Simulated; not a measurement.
# Sr9Co6, PBE: a self-consistent calculation at fixed positions

Program: an electronic-structure code (development build), plane waves with its own PAW datasets. The cell is a known structure type with other elements put in, then strained and with its atoms displaced. It was generated, and needn't be a real material.

## Input

Lengths are in Å, energies in eV and positions fractional. Keys for the starting density, mixing and convergence are left out.

```yaml
crystal:
  lattice:
    - [4.495759, 2.61894, 5.831408]
    - [-4.562053, 2.642783, 5.872623]
    - [-0.012498, -5.263818, 5.852968]
  atoms:
    - { symbol: Sr, position: [0.282165, 0.310239, 0.30504] }
    - { symbol: Sr, position: [0.65046, 0.693609, 0.728733] }
    - { symbol: Co, position: [0.63311, 0.500114, 0.086359] }
    - { symbol: Co, position: [0.123265, 0.608307, 0.480453] }
    - { symbol: Co, position: [0.466694, 0.108277, 0.636253] }
    - { symbol: Co, position: [0.35692, 0.583062, 0.90915] }
    - { symbol: Co, position: [0.869946, 0.337352, 0.570919] }
    - { symbol: Co, position: [0.546228, 0.895323, 0.397593] }
    - { symbol: Sr, position: [0.47403, 0.482439, 0.537119] }
    - { symbol: Sr, position: [0.342416, 0.833009, 0.126596] }
    - { symbol: Sr, position: [0.116899, 0.322978, 0.812699] }
    - { symbol: Sr, position: [0.841134, 0.086013, 0.322636] }
    - { symbol: Sr, position: [0.650988, 0.116782, 0.872748] }
    - { symbol: Sr, position: [0.889648, 0.69174, 0.138804] }
    - { symbol: Sr, position: [0.091466, 0.968387, 0.660157] }
kpoints:
  mp_grid: { grid: [3, 3, 3], shift: [0.5, 0.5, 0.5] }
magnetization:
  spin_polarized: false
scf:
  occupations: { method: fermi_dirac }
  lower_state_search: "off"
hamiltonian:
  pseudopotentials: { kind: paw }
  xc: pbe
basis:
  ecutwfc: 420
```

## Result

- Free energy: -62644.6674 eV per cell, -4176.3112 eV per atom (its zero depends on the PAW datasets)
- Energy extrapolated to zero smearing: -62644.2043 eV per cell
- Valence electrons: 192
- k-points at the start of the run: 14
- Spin: not polarised

Electrons near each atom are the smooth valence density's integral over a sphere (radii in Å: Sr 1.40, Co 1.39). The spheres may overlap, only waves up to 11 Å⁻¹ are summed, and the values aren't ionic charges.

| Atom | Electrons |
|---|---|
| Sr 1 | 8.15 |
| Sr 2 | 8.30 |
| Co 3 | 16.32 |
| Co 4 | 16.34 |
| Co 5 | 16.45 |
| Co 6 | 16.37 |
| Co 7 | 16.35 |
| Co 8 | 16.31 |
| Sr 9 | 8.25 |
| Sr 10 | 8.12 |
| Sr 11 | 8.14 |
| Sr 12 | 8.08 |
| Sr 13 | 8.17 |
| Sr 14 | 8.07 |
| Sr 15 | 8.10 |

Long-wave Fourier components of the smooth valence density, as its integral over the cell times exp(-iG·r), in electrons:

| h k l | d, Å | Re | Im |
|---|---|---|---|
| 0 1 0 | 7.206 | -21.1 | 2.60 |
| 0 0 1 | 7.201 | -26.7 | 11.2 |
| 1 0 0 | 7.137 | -29.8 | 0.34 |
| 0 1 1 | 5.870 | 0.05 | 13.6 |
| 1 1 0 | 5.869 | 0.08 | -1.73 |
| 1 1 1 | 5.852 | 25.7 | -5.17 |
| 1 0 1 | 5.839 | -5.51 | 0.47 |
| 0 1 -1 | 4.561 | -34.2 | 13.3 |
| 1 0 -1 | 4.540 | -19.6 | 3.17 |
| 1 -1 0 | 4.529 | -19.6 | 16.0 |
| 1 1 -1 | 3.851 | 24.6 | -9.53 |
| 1 2 1 | 3.846 | -9.45 | 15.3 |
| 1 1 2 | 3.837 | -10.1 | -2.40 |
| 1 -1 1 | 3.836 | 30.5 | -9.43 |

This state isn't known to be the ground state.
